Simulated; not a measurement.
# Ba2Zr2F12, PBE: a self-consistent calculation at fixed positions

Program: an electronic-structure code (development build), plane waves with its own PAW datasets. The cell matches entry 1545777 of the Crystallography Open Database, at 0.997 times its volume per atom.

## Input

Lengths are in Å, energies in eV and positions fractional. Keys for the starting density, mixing and convergence are left out.

```yaml
crystal:
  lattice:
    - [3.836637, 5.672788, 0.0]
    - [3.836637, -5.672788, 0.0]
    - [0.0, 0.0, -5.505456]
  atoms:
    - { symbol: Ba, position: [0.25, 0.75, 0.5584] }
    - { symbol: Ba, position: [0.75, 0.25, 0.4416] }
    - { symbol: Zr, position: [0.25, 0.25, 0.0] }
    - { symbol: Zr, position: [0.75, 0.75, 0.0] }
    - { symbol: F, position: [0.43, 0.57, 0.847] }
    - { symbol: F, position: [0.07, 0.93, 0.847] }
    - { symbol: F, position: [0.57, 0.43, 0.153] }
    - { symbol: F, position: [0.93, 0.07, 0.153] }
    - { symbol: F, position: [0.677, 0.927, 0.753] }
    - { symbol: F, position: [0.823, 0.573, 0.753] }
    - { symbol: F, position: [0.927, 0.677, 0.247] }
    - { symbol: F, position: [0.573, 0.823, 0.247] }
    - { symbol: F, position: [0.323, 0.073, 0.247] }
    - { symbol: F, position: [0.177, 0.427, 0.247] }
    - { symbol: F, position: [0.073, 0.323, 0.753] }
    - { symbol: F, position: [0.427, 0.177, 0.753] }
kpoints:
  mp_grid: { grid: [3, 3, 3], shift: [0.5, 0.5, 0.5] }
magnetization:
  spin_polarized: false
scf:
  occupations: { method: fermi_dirac }
  lower_state_search: "off"
hamiltonian:
  pseudopotentials: { kind: paw }
  xc: pbe
basis:
  ecutwfc: 420
```

## Result

- Free energy: -29995.0832 eV per cell, -1874.6927 eV per atom (its zero depends on the PAW datasets)
- Energy extrapolated to zero smearing: -29995.0832 eV per cell
- Valence electrons: 128
- k-points at the start of the run: 8
- Spin: not polarised

Electrons near each atom are the smooth valence density's integral over a sphere (radii in Å: Ba 1.40, Zr 1.40, F 0.96). The spheres may overlap, only waves up to 11 Å⁻¹ are summed, and the values aren't ionic charges.

| Atom | Electrons |
|---|---|
| Ba 1 | 7.35 |
| Ba 2 | 7.35 |
| Zr 3 | 10.36 |
| Zr 4 | 10.36 |
| F 5 | 6.75 |
| F 6 | 6.75 |
| F 7 | 6.75 |
| F 8 | 6.75 |
| F 9 | 6.75 |
| F 10 | 6.75 |
| F 11 | 6.75 |
| F 12 | 6.75 |
| F 13 | 6.75 |
| F 14 | 6.75 |
| F 15 | 6.75 |
| F 16 | 6.75 |

Long-wave Fourier components of the smooth valence density, as its integral over the cell times exp(-iG·r), in electrons:

| h k l | d, Å | Re | Im |
|---|---|---|---|
| 1 -1 0 | 5.673 | 21.4 | 0.00 |
| 0 0 1 | 5.505 | 21.5 | 0.00 |
| 0 1 1 | 4.161 | -1.23 | 0.00 |
| 0 1 -1 | 4.161 | 1.23 | 0.00 |
| 1 0 1 | 4.161 | 1.23 | 0.00 |
| 1 0 -1 | 4.161 | -1.23 | 0.00 |
| 1 -1 1 | 3.951 | 33.3 | 0.00 |
| 1 -1 -1 | 3.951 | 33.3 | 0.00 |
| 1 1 0 | 3.837 | -19.0 | 0.00 |
| 0 2 0 | 3.178 | -5.50 | 0.00 |
| 2 0 0 | 3.178 | -5.50 | 0.00 |
| 1 1 1 | 3.148 | -7.00 | 0.00 |
| 1 1 -1 | 3.148 | -7.00 | 0.00 |
| 1 -2 1 | 2.888 | 5.01 | 0.00 |

This state isn't known to be the ground state.
